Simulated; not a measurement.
# Li3CaPb2, r2SCAN: a self-consistent calculation at fixed positions

Program: an electronic-structure code (development build), plane waves with its own PAW datasets. The cell is a known structure type with other elements put in, at an estimated volume, with no exact symmetry. It was generated, and needn't be a real material.

## Input

Lengths are in Å, energies in eV and positions fractional. Keys for the starting density, mixing and convergence are left out.

```yaml
crystal:
  lattice:
    - [2.30812782, 4.00049416, -0.0017706]
    - [-2.31344753, 4.00356478, -0.00271472]
    - [0.00150862, -0.00413832, 7.38235887]
  atoms:
    - { symbol: Li, position: [0.352585, 0.341462, 0.647634] }
    - { symbol: Li, position: [0.676963, 0.669439, 0.35888] }
    - { symbol: Li, position: [0.008265, 0.996862, 0.520495] }
    - { symbol: Ca, position: [0.057196, 0.944919, 0.053413] }
    - { symbol: Pb, position: [0.272468, 0.353081, 0.287883] }
    - { symbol: Pb, position: [0.728203, 0.610036, 0.750151] }
kpoints:
  mp_grid: { grid: [5, 5, 3], shift: [0.0, 0.0, 0.0] }
magnetization:
  spin_polarized: false
scf:
  occupations: { method: fermi_dirac }
  lower_state_search: "off"
hamiltonian:
  pseudopotentials: { kind: paw }
  xc: r2scan
basis:
  ecutwfc: 500
```

## Result

- Free energy: -26280.6910 eV per cell, -4380.1152 eV per atom (its zero depends on the PAW datasets)
- Energy extrapolated to zero smearing: -26280.6529 eV per cell
- Valence electrons: 47
- k-points at the start of the run: 38
- Spin: not polarised

Electrons near each atom are the smooth valence density's integral over a sphere (radii in Å: Li 1.40, Ca 1.40, Pb 1.40). The spheres may overlap, only waves up to 11 Å⁻¹ are summed, and the values aren't ionic charges.

| Atom | Electrons |
|---|---|
| Li 1 | 2.84 |
| Li 2 | 2.89 |
| Li 3 | 2.61 |
| Ca 4 | 8.39 |
| Pb 5 | 12.23 |
| Pb 6 | 12.10 |

Long-wave Fourier components of the smooth valence density, as its integral over the cell times exp(-iG·r), in electrons:

| h k l | d, Å | Re | Im |
|---|---|---|---|
| 0 0 1 | 7.382 | -0.63 | -2.15 |
| 0 1 0 | 4.005 | -6.93 | 0.88 |
| 1 1 0 | 4.002 | -4.89 | -1.24 |
| 1 0 0 | 4.000 | 3.63 | -2.34 |
| 0 0 2 | 3.691 | -11.2 | -0.30 |
| 0 1 -1 | 3.521 | 15.0 | 6.90 |
| 1 1 -1 | 3.520 | -4.10 | -1.49 |
| 0 1 1 | 3.519 | -2.82 | 0.12 |
| 1 0 -1 | 3.517 | 20.2 | 1.84 |
| 1 1 1 | 3.517 | 17.1 | -1.61 |
| 1 0 1 | 3.517 | -9.91 | -2.08 |
| 0 1 -2 | 2.715 | 14.0 | 7.11 |
| 1 1 -2 | 2.715 | 12.9 | 7.34 |
| 1 0 -2 | 2.713 | 8.59 | 1.49 |

This state isn't known to be the ground state.
